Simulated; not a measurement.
# V2As2, LDA +U: a self-consistent calculation at fixed positions

Program: an electronic-structure code (development build), plane waves with its own PAW datasets. The cell is a known structure type with other elements put in, at an estimated volume. It was generated, and needn't be a real material.

## Input

Lengths are in Å, energies in eV and positions fractional. Keys for the starting density, mixing and convergence are left out.

```yaml
crystal:
  lattice:
    - [2.83576666, 2.83576666, 0.0]
    - [-2.83576666, 2.83576666, 0.0]
    - [0.0, 0.0, 5.67153331]
  atoms:
    - { symbol: V, position: [0.0, 0.0, 0.0], spin: 2.0 }
    - { symbol: V, position: [0.5, 0.5, 0.5], spin: 2.0 }
    - { symbol: As, position: [0.5, 0.0, 0.25] }
    - { symbol: As, position: [0.0, 0.5, 0.75] }
kpoints:
  mp_grid: { grid: [5, 5, 3], shift: [0.0, 0.0, 0.0] }
magnetization:
  spin_polarized: true
scf:
  occupations: { method: fermi_dirac, width: 0.0381 }
hamiltonian:
  pseudopotentials: { kind: paw }
  xc: lda
  hubbard:
    projectors: all-electron-ortho-atomic
    sites: [{ species: V, l: d, u_eff: 3.01 }]
basis:
  ecutwfc: 420
```

## Result

- Free energy: -15261.9453 eV per cell, -3815.4863 eV per atom (its zero depends on the PAW datasets)
- Energy extrapolated to zero smearing: -15261.9414 eV per cell
- Valence electrons: 56
- k-points at the start of the run: 12
- Spin: collinear
- Total spin moment of the cell: about 4.0 μB

Electrons near each atom are the smooth valence density's integral over a sphere (radii in Å: V 1.40, As 1.40). The spheres may overlap, only waves up to 11 Å⁻¹ are summed, and the values aren't ionic charges. The spin moments are the program's own, from other spheres that don't overlap.

| Atom | Electrons | Spin moment, μB |
|---|---|---|
| V 1 | 12.10 | 2.01 |
| V 2 | 12.10 | 2.01 |
| As 3 | 14.34 | -0.21 |
| As 4 | 14.34 | -0.21 |

Long-wave Fourier components of the smooth valence density, as its integral over the cell times exp(-iG·r), in electrons:

| h k l | d, Å | Re | Im |
|---|---|---|---|
| 0 1 1 | 3.275 | 17.6 | -21.5 |
| 0 1 -1 | 3.275 | 17.6 | 21.5 |
| 1 0 1 | 3.275 | 17.6 | 21.5 |
| 1 0 -1 | 3.275 | 17.6 | -21.5 |
| 1 1 0 | 2.836 | -3.41 | 0.00 |
| 1 -1 0 | 2.836 | -3.41 | 0.00 |
| 0 0 2 | 2.836 | -3.40 | 0.00 |
| 0 2 0 | 2.005 | 25.9 | 0.00 |
| 2 0 0 | 2.005 | 25.9 | 0.00 |
| 1 1 2 | 2.005 | 25.9 | 0.00 |
| 1 1 -2 | 2.005 | 25.9 | 0.00 |
| 1 -1 2 | 2.005 | 25.9 | 0.00 |
| 1 -1 -2 | 2.005 | 25.9 | 0.00 |
| 1 2 1 | 1.710 | 9.36 | 11.8 |

This state isn't known to be the ground state.
